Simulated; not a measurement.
# TiNaS2, a composed functional: a self-consistent calculation at fixed positions

Program: an electronic-structure code (development build), plane waves with its own PAW datasets. The cell is strained, with displaced atoms. It was generated, and needn't be a real material.

## Input

Lengths are in Å, energies in eV and positions fractional. Keys for the starting density, mixing and convergence are left out.

```yaml
crystal:
  lattice:
    - [1.727185, 3.063834, -0.024997]
    - [-1.754763, 3.079757, 0.042548]
    - [-1.879142, 1.051927, 6.85438]
  atoms:
    - { symbol: Ti, position: [0.001752, 0.993662, 0.990963], spin: 1.0 }
    - { symbol: Na, position: [0.48744, 0.015024, 0.494578] }
    - { symbol: S, position: [0.289829, 0.441337, 0.824289] }
    - { symbol: S, position: [0.747584, 0.553308, 0.176291] }
kpoints:
  mp_grid: { grid: [6, 6, 3], shift: [0, 0, 0] }
magnetization:
  spin_polarized: true
scf:
  occupations: { method: fermi_dirac }
hamiltonian:
  pseudopotentials: { kind: paw }
  xc: { exchange: pbe, correlation: pbe, exx: { coeff: 0.133 } }
basis:
  ecutwfc: 420
```

## Result

- Free energy: -5795.7072 eV per cell, -1448.9268 eV per atom (its zero depends on the PAW datasets)
- Energy extrapolated to zero smearing: -5795.7017 eV per cell
- Valence electrons: 33
- k-points at the start of the run: 56
- Spin: collinear
- Total spin moment of the cell: about 1.0 μB

Electrons near each atom are the smooth valence density's integral over a sphere (radii in Å: Ti 1.40, Na 1.40, S 1.32). The spheres may overlap, only waves up to 11 Å⁻¹ are summed, and the values aren't ionic charges. The spin moments are the program's own, from other spheres that don't overlap.

| Atom | Electrons | Spin moment, μB |
|---|---|---|
| Ti 1 | 11.40 | 0.64 |
| Na 2 | 8.23 | 0.01 |
| S 3 | 5.64 | -0.01 |
| S 4 | 5.56 | -0.02 |

Long-wave Fourier components of the smooth valence density, as its integral over the cell times exp(-iG·r), in electrons:

| h k l | d, Å | Re | Im |
|---|---|---|---|
| 0 0 1 | 6.814 | 7.05 | 0.30 |
| 0 0 2 | 3.407 | 10.8 | 1.39 |
| 1 1 0 | 3.035 | -0.50 | 0.45 |
| 0 1 1 | 3.023 | 0.03 | 1.11 |
| 1 0 0 | 2.971 | -0.05 | -0.52 |
| 1 1 1 | 2.946 | 8.73 | 1.30 |
| 1 0 -1 | 2.918 | 8.88 | 0.39 |
| 0 1 0 | 2.885 | 8.87 | -0.42 |
| 0 1 2 | 2.655 | 16.3 | 0.88 |
| 1 1 -1 | 2.626 | 15.9 | -0.79 |
| 1 0 1 | 2.563 | 15.7 | 0.61 |
| 1 0 -2 | 2.464 | -2.51 | -0.53 |
| 1 1 2 | 2.462 | -2.31 | 0.80 |
| 0 1 -1 | 2.397 | -2.39 | 0.64 |

This state isn't known to be the ground state.
